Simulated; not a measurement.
# Co4Rh4As4, r2SCAN +U: a self-consistent calculation at fixed positions

Program: an electronic-structure code (development build), plane waves with its own PAW datasets. The cell is strained, with displaced atoms. It was generated, and needn't be a real material.

## Input

Lengths are in Å, energies in eV and positions fractional. Keys for the starting density, mixing and convergence are left out.

```yaml
crystal:
  lattice:
    - [5.905015, -0.130154, 0.049567]
    - [-0.082386, 3.79162, 0.053676]
    - [0.058872, 0.100717, 7.077977]
  atoms:
    - { symbol: Co, position: [0.865889, 0.254078, 0.065834] }
    - { symbol: Co, position: [0.643571, 0.751963, 0.562355] }
    - { symbol: Co, position: [0.360134, 0.277238, 0.431727] }
    - { symbol: Co, position: [0.129416, 0.748856, 0.919643] }
    - { symbol: Rh, position: [0.959591, 0.220328, 0.679316] }
    - { symbol: Rh, position: [0.54378, 0.756742, 0.149593] }
    - { symbol: Rh, position: [0.464751, 0.258722, 0.836854] }
    - { symbol: Rh, position: [0.038118, 0.744043, 0.309995] }
    - { symbol: As, position: [0.257653, 0.252444, 0.103529] }
    - { symbol: As, position: [0.23219, 0.762767, 0.615013] }
    - { symbol: As, position: [0.753197, 0.261279, 0.393152] }
    - { symbol: As, position: [0.754096, 0.75912, 0.894246] }
kpoints:
  mp_grid: { grid: [3, 5, 3], shift: [0.0, 0.5, 0.5] }
magnetization:
  spin_polarized: false
scf:
  occupations: { method: fermi_dirac, width: 0.0455 }
  lower_state_search: "off"
hamiltonian:
  pseudopotentials: { kind: paw }
  xc: r2scan
  hubbard:
    projectors: all-electron-ortho-atomic
    sites: [{ species: Rh, l: d, u_eff: 2.97 }]
basis:
  ecutwfc: 500
```

## Result

- Free energy: -65639.7853 eV per cell, -5469.9821 eV per atom (its zero depends on the PAW datasets)
- Energy extrapolated to zero smearing: -65639.7468 eV per cell
- Valence electrons: 196
- k-points at the start of the run: 23
- Spin: not polarised

Electrons near each atom are the smooth valence density's integral over a sphere (radii in Å: Co 1.39, Rh 1.40, As 1.40). The spheres may overlap, only waves up to 11 Å⁻¹ are summed, and the values aren't ionic charges.

| Atom | Electrons |
|---|---|
| Co 1 | 17.12 |
| Co 2 | 16.96 |
| Co 3 | 16.91 |
| Co 4 | 17.24 |
| Rh 5 | 16.55 |
| Rh 6 | 16.63 |
| Rh 7 | 16.55 |
| Rh 8 | 16.41 |
| As 9 | 14.71 |
| As 10 | 14.59 |
| As 11 | 14.59 |
| As 12 | 14.91 |

Eigenvalues of the Hubbard occupation matrices (for one spin):

- Rh 5 4d: 0.78 0.81 0.86 0.90 0.94
- Rh 6 4d: 0.79 0.81 0.87 0.89 0.94
- Rh 7 4d: 0.80 0.81 0.87 0.89 0.94
- Rh 8 4d: 0.78 0.82 0.86 0.89 0.94

Long-wave Fourier components of the smooth valence density, as its integral over the cell times exp(-iG·r), in electrons:

| h k l | d, Å | Re | Im |
|---|---|---|---|
| 0 0 1 | 7.075 | 4.86 | 1.77 |
| 1 0 0 | 5.900 | 2.95 | 1.63 |
| 1 0 1 | 4.571 | 8.62 | 1.64 |
| 1 0 -1 | 4.492 | 7.35 | -1.37 |
| 0 1 0 | 3.788 | -0.37 | 0.41 |
| 0 0 2 | 3.538 | 18.7 | 0.20 |
| 0 1 1 | 3.380 | -7.34 | 4.91 |
| 0 1 -1 | 3.300 | 9.40 | -3.22 |
| 1 -1 0 | 3.253 | 4.06 | -0.75 |
| 1 1 0 | 3.125 | 1.78 | 4.20 |
| 1 0 2 | 3.058 | -7.95 | 3.36 |
| 1 0 -2 | 3.011 | -5.57 | 3.29 |
| 1 -1 -1 | 2.973 | -0.86 | -0.91 |
| 2 0 0 | 2.950 | -9.11 | -1.02 |

This state isn't known to be the ground state.
